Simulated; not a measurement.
# Bi2K2Cl8, PBE: a self-consistent calculation at fixed positions

Program: an electronic-structure code (development build), plane waves with its own PAW datasets. The cell is a known structure type with other elements put in, at an estimated volume. It was generated, and needn't be a real material.

## Input

Lengths are in Å, energies in eV and positions fractional. Keys for the starting density, mixing and convergence are left out.

```yaml
crystal:
  lattice:
    - [0.0, 6.633078, 0.0]
    - [6.633078, 0.0, 0.0]
    - [3.316539, 3.316539, -7.081665]
  atoms:
    - { symbol: Bi, position: [0.0, 0.0, 0.0] }
    - { symbol: Bi, position: [0.75, 0.25, 0.5] }
    - { symbol: K, position: [0.5, 0.5, 0.0] }
    - { symbol: K, position: [0.25, 0.75, 0.5] }
    - { symbol: Cl, position: [0.323, 0.397, 0.658] }
    - { symbol: Cl, position: [0.147, 0.269, 0.158] }
    - { symbol: Cl, position: [0.019, 0.945, 0.658] }
    - { symbol: Cl, position: [0.695, 0.573, 0.158] }
    - { symbol: Cl, position: [0.427, 0.853, 0.842] }
    - { symbol: Cl, position: [0.603, 0.981, 0.342] }
    - { symbol: Cl, position: [0.731, 0.305, 0.842] }
    - { symbol: Cl, position: [0.055, 0.677, 0.342] }
kpoints:
  mp_grid: { grid: [3, 3, 3], shift: [0.0, 0.0, 0.0] }
magnetization:
  spin_polarized: false
scf:
  occupations: { method: gaussian, width: 0.1784 }
  lower_state_search: "off"
hamiltonian:
  pseudopotentials: { kind: paw }
  xc: pbe
basis:
  ecutwfc: 420
```

## Result

- Free energy: -36512.4304 eV per cell, -3042.7025 eV per atom (its zero depends on the PAW datasets)
- Energy extrapolated to zero smearing: -36512.4304 eV per cell
- Valence electrons: 104
- k-points at the start of the run: 6
- Spin: not polarised

Electrons near each atom are the smooth valence density's integral over a sphere (radii in Å: Bi 1.40, K 1.40, Cl 1.28). The spheres may overlap, only waves up to 11 Å⁻¹ are summed, and the values aren't ionic charges.

| Atom | Electrons |
|---|---|
| Bi 1 | 12.34 |
| Bi 2 | 12.34 |
| K 3 | 8.44 |
| K 4 | 8.44 |
| Cl 5 | 6.24 |
| Cl 6 | 6.24 |
| Cl 7 | 6.24 |
| Cl 8 | 6.24 |
| Cl 9 | 6.24 |
| Cl 10 | 6.24 |
| Cl 11 | 6.24 |
| Cl 12 | 6.24 |

Long-wave Fourier components of the smooth valence density, as its integral over the cell times exp(-iG·r), in electrons:

| h k l | d, Å | Re | Im |
|---|---|---|---|
| 0 1 0 | 6.007 | 4.26 | -4.26 |
| 0 1 1 | 6.007 | 4.26 | 4.26 |
| 1 0 0 | 6.007 | 4.26 | 4.26 |
| 1 0 1 | 6.007 | 4.26 | -4.26 |
| 1 1 0 | 3.910 | 29.9 | 0.00 |
| 1 1 2 | 3.910 | 29.9 | 0.00 |
| 1 -1 1 | 3.910 | 29.9 | 0.00 |
| 1 -1 -1 | 3.910 | 29.9 | 0.00 |
| 0 1 2 | 3.846 | -3.70 | 3.70 |
| 0 1 -1 | 3.846 | -3.70 | -3.70 |
| 1 0 2 | 3.846 | -3.70 | -3.70 |
| 1 0 -1 | 3.846 | -3.70 | 3.70 |
| 0 0 2 | 3.541 | 15.7 | 0.00 |
| 0 2 1 | 3.317 | 7.50 | 0.00 |

This state isn't known to be the ground state.
